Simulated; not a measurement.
# C2O3SiH8, a composed functional: a self-consistent calculation at fixed positions

Program: an electronic-structure code (development build), plane waves with its own PAW datasets. The system is an isolated atom, molecule or cluster in a periodic box.

## Input

Lengths are in Å, energies in eV and positions fractional. Keys for the starting density, mixing and convergence are left out.

```yaml
crystal:
  lattice:
    - [14.719729, 0.0, 0.0]
    - [0.0, 13.683227, 0.0]
    - [0.0, 0.0, 14.482728]
  atoms:
    - { symbol: C, position: [0.583528969, 0.498814893, 0.422933578] }
    - { symbol: C, position: [0.505643619, 0.558183985, 0.453919466] }
    - { symbol: O, position: [0.49057263, 0.552761647, 0.544240187] }
    - { symbol: O, position: [0.619366976, 0.539146965, 0.33988687] }
    - { symbol: Si, position: [0.430840746, 0.446284257, 0.565088953] }
    - { symbol: O, position: [0.334414398, 0.428106212, 0.491516576] }
    - { symbol: H, position: [0.561937156, 0.432583899, 0.409710695] }
    - { symbol: H, position: [0.628676209, 0.497736291, 0.469398843] }
    - { symbol: H, position: [0.441502472, 0.542158799, 0.415961062] }
    - { symbol: H, position: [0.52168284, 0.640253781, 0.442093594] }
    - { symbol: H, position: [0.665585602, 0.591691093, 0.353122877] }
    - { symbol: H, position: [0.484290482, 0.359746219, 0.551366188] }
    - { symbol: H, position: [0.39353167, 0.444543235, 0.66011313] }
    - { symbol: H, position: [0.356912044, 0.406748692, 0.436949674] }
kpoints:
  mp_grid: { grid: [1, 1, 1], shift: [0.0, 0.0, 0.0] }
magnetization:
  spin_polarized: false
scf:
  occupations: { method: fixed }
  lower_state_search: "off"
hamiltonian:
  pseudopotentials: { kind: paw }
  xc: { exchange: slater, correlation: vwn5 }
basis:
  ecutwfc: 420
```

## Result

- Free energy: -2883.6306 eV per cell, -205.9736 eV per atom (its zero depends on the PAW datasets)
- Valence electrons: 38
- k-points at the start of the run: 1
- Spin: not polarised

Electrons near each atom are the smooth valence density's integral over a sphere (radii in Å: C 1.06, O 0.95, Si 1.40, H 0.66). The spheres may overlap, only waves up to 11 Å⁻¹ are summed, and the values aren't ionic charges.

| Atom | Electrons |
|---|---|
| C 1 | 5.15 |
| C 2 | 5.07 |
| O 3 | 5.98 |
| O 4 | 5.91 |
| Si 5 | 4.73 |
| O 6 | 5.88 |
| H 7 | 1.03 |
| H 8 | 1.08 |
| H 9 | 0.85 |
| H 10 | 0.80 |
| H 11 | 0.94 |
| H 12 | 0.74 |
| H 13 | 0.71 |
| H 14 | 1.22 |

Long-wave Fourier components of the smooth valence density, as its integral over the cell times exp(-iG·r), in electrons:

| h k l | d, Å | Re | Im |
|---|---|---|---|
| 1 0 0 | 14.720 | -30.2 | -0.76 |
| 0 0 1 | 14.483 | -31.9 | -6.66 |
| 0 1 0 | 13.683 | -34.3 | 0.43 |
| 1 0 1 | 10.324 | 31.4 | 7.30 |
| 1 0 -1 | 10.324 | 19.6 | -1.84 |
| 1 1 0 | 10.022 | 22.8 | -1.38 |
| 1 -1 0 | 10.022 | 31.8 | 1.75 |
| 0 1 1 | 9.946 | 30.9 | 6.58 |
| 0 1 -1 | 9.946 | 26.4 | -6.09 |
| 1 1 1 | 8.241 | -26.5 | -4.48 |
| 1 1 -1 | 8.241 | -12.0 | 2.47 |
| 1 -1 1 | 8.241 | -30.4 | -8.42 |
| 1 -1 -1 | 8.241 | -22.9 | 2.15 |
| 2 0 0 | 7.360 | 13.4 | -1.19 |

This state isn't known to be the ground state.
